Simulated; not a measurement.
# Fe4Al4, a composed functional: a self-consistent calculation at fixed positions

Program: an electronic-structure code (development build), plane waves with its own PAW datasets. The cell is disordered. It was generated, and needn't be a real material.

## Input

Lengths are in Å, energies in eV and positions fractional. Keys for the starting density, mixing and convergence are left out.

```yaml
crystal:
  lattice:
    - [5.550078, -0.054286, -0.474232]
    - [-0.695761, 4.673041, 0.194089]
    - [-0.10793, -1.261373, 3.915185]
  atoms:
    - { symbol: Fe, position: [0.347446, 0.506848, 0.356554] }
    - { symbol: Fe, position: [0.112532, 0.364454, 0.793647] }
    - { symbol: Fe, position: [0.981892, 0.08839, 0.205987] }
    - { symbol: Fe, position: [0.246739, 0.886372, 0.816717] }
    - { symbol: Al, position: [0.658383, 0.856837, 0.758569] }
    - { symbol: Al, position: [0.565999, 0.034589, 0.299538] }
    - { symbol: Al, position: [0.571677, 0.334518, 0.909791] }
    - { symbol: Al, position: [0.859685, 0.551158, 0.402103] }
kpoints:
  mp_grid: { grid: [4, 4, 5], shift: [0.5, 0.5, 0.5] }
magnetization:
  spin_polarized: false
scf:
  occupations: { method: fermi_dirac }
  lower_state_search: "off"
hamiltonian:
  pseudopotentials: { kind: paw }
  xc: { exchange: r2scan, correlation: pbe }
basis:
  ecutwfc: 500
```

## Result

- Free energy: -20095.4291 eV per cell, -2511.9286 eV per atom (its zero depends on the PAW datasets)
- Energy extrapolated to zero smearing: -20095.2580 eV per cell
- Valence electrons: 76
- k-points at the start of the run: 40
- Spin: not polarised

Electrons near each atom are the smooth valence density's integral over a sphere (radii in Å: Fe 1.40, Al 1.40). The spheres may overlap, only waves up to 11 Å⁻¹ are summed, and the values aren't ionic charges.

| Atom | Electrons |
|---|---|
| Fe 1 | 16.05 |
| Fe 2 | 15.91 |
| Fe 3 | 16.05 |
| Fe 4 | 16.03 |
| Al 5 | 3.07 |
| Al 6 | 2.83 |
| Al 7 | 2.75 |
| Al 8 | 2.60 |

Long-wave Fourier components of the smooth valence density, as its integral over the cell times exp(-iG·r), in electrons:

| h k l | d, Å | Re | Im |
|---|---|---|---|
| 1 0 0 | 5.434 | 13.9 | -29.1 |
| 0 1 0 | 4.479 | -0.42 | -7.92 |
| 0 0 1 | 3.926 | 4.06 | 1.68 |
| 1 -1 0 | 3.842 | 7.58 | 21.1 |
| 0 1 -1 | 3.478 | 17.0 | -2.42 |
| 1 0 -1 | 3.442 | -2.78 | -3.40 |
| 1 1 0 | 3.167 | 12.9 | -5.64 |
| 1 0 1 | 2.974 | 20.5 | 1.85 |
| 1 -1 1 | 2.951 | 6.90 | -24.0 |
| 1 1 -1 | 2.909 | -12.2 | 8.55 |
| 2 0 0 | 2.717 | -1.99 | 1.16 |
| 0 1 1 | 2.610 | 6.63 | -1.06 |
| 1 -1 -1 | 2.579 | -14.2 | 14.0 |
| 2 -1 0 | 2.554 | 9.79 | 12.0 |

This state isn't known to be the ground state.
